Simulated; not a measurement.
# FeSi2S4, LDA with spin-orbit coupling: a self-consistent calculation at fixed positions

Program: an electronic-structure code (development build), plane waves with its own PAW datasets. The cell is a known structure type with other elements put in, at an estimated volume. It was generated, and needn't be a real material.

## Input

Lengths are in Å, energies in eV and positions fractional. Keys for the starting density, mixing and convergence are left out.

```yaml
crystal:
  lattice:
    - [3.63762392, 0.0, 0.0]
    - [-1.81881247, 3.15027814, 0.0]
    - [0.0, 0.0, 12.00196874]
  atoms:
    - { symbol: Fe, position: [0.0, 0.0, 0.5], spin: 4, spin_axis: [-0.38677, 0.23438, -0.89189] }
    - { symbol: Si, position: [0.3333, 0.6667, 0.2092] }
    - { symbol: Si, position: [0.6667, 0.3333, 0.7908] }
    - { symbol: S, position: [0.3333, 0.6667, 0.8694] }
    - { symbol: S, position: [0.6667, 0.3333, 0.1306] }
    - { symbol: S, position: [0.3333, 0.6667, 0.3927] }
    - { symbol: S, position: [0.6667, 0.3333, 0.6073] }
kpoints:
  mp_grid: { grid: [6, 6, 2], shift: [0.0, 0.0, 0.0] }
magnetization:
  noncollinear: true
  spin_orbit: true
scf:
  occupations: { method: fermi_dirac }
hamiltonian:
  pseudopotentials: { kind: paw_fr }
  xc: lda
basis:
  ecutwfc: 420
```

## Result

- Free energy: -9116.4830 eV per cell, -1302.3547 eV per atom (its zero depends on the PAW datasets)
- Energy extrapolated to zero smearing: -9116.3970 eV per cell
- Valence electrons: 48
- k-points at the start of the run: 40
- Spin: spinor wavefunctions
- Total spin moment of the cell: about (0.0, 0.0, -3.4) μB

Electrons near each atom are the smooth valence density's integral over a sphere (radii in Å: Fe 1.40, Si 1.40, S 1.32). The spheres may overlap, only waves up to 11 Å⁻¹ are summed, and the values aren't ionic charges. The spin moments are the program's own, under a smooth weight round each atom that overlaps its neighbours', so an atom can show some of a neighbour's spin and they needn't add up to the total.

| Atom | Electrons | Spin moment (x, y, z), μB |
|---|---|---|
| Fe 1 | 15.44 | -0.02, 0.01, -2.84 |
| Si 2 | 3.51 | 0.00, 0.00, -0.02 |
| Si 3 | 3.51 | 0.00, 0.00, -0.02 |
| S 4 | 5.38 | 0.00, 0.00, -0.01 |
| S 5 | 5.38 | 0.00, 0.00, -0.01 |
| S 6 | 5.41 | 0.00, 0.00, -0.13 |
| S 7 | 5.41 | 0.00, 0.00, -0.13 |

Long-wave Fourier components of the smooth valence density, as its integral over the cell times exp(-iG·r), in electrons:

| h k l | d, Å | Re | Im |
|---|---|---|---|
| 0 0 1 | 12.002 | -14.9 | 0.00 |
| 0 0 2 | 6.001 | 11.1 | 0.00 |
| 0 0 3 | 4.001 | -17.8 | 0.00 |
| 0 1 0 | 3.150 | 4.93 | 0.00 |
| 1 -1 0 | 3.150 | 4.92 | 0.00 |
| 1 0 0 | 3.150 | 4.93 | 0.00 |
| 0 1 1 | 3.047 | -10.3 | 0.00 |
| 0 1 -1 | 3.047 | -12.7 | 0.00 |
| 1 -1 1 | 3.047 | -10.3 | 0.00 |
| 1 -1 -1 | 3.047 | -12.7 | 0.00 |
| 1 0 1 | 3.047 | -12.7 | 0.00 |
| 1 0 -1 | 3.047 | -10.3 | 0.00 |
| 0 0 4 | 3.001 | 2.40 | 0.00 |
| 0 1 2 | 2.789 | 4.29 | 0.00 |

This state isn't known to be the ground state.
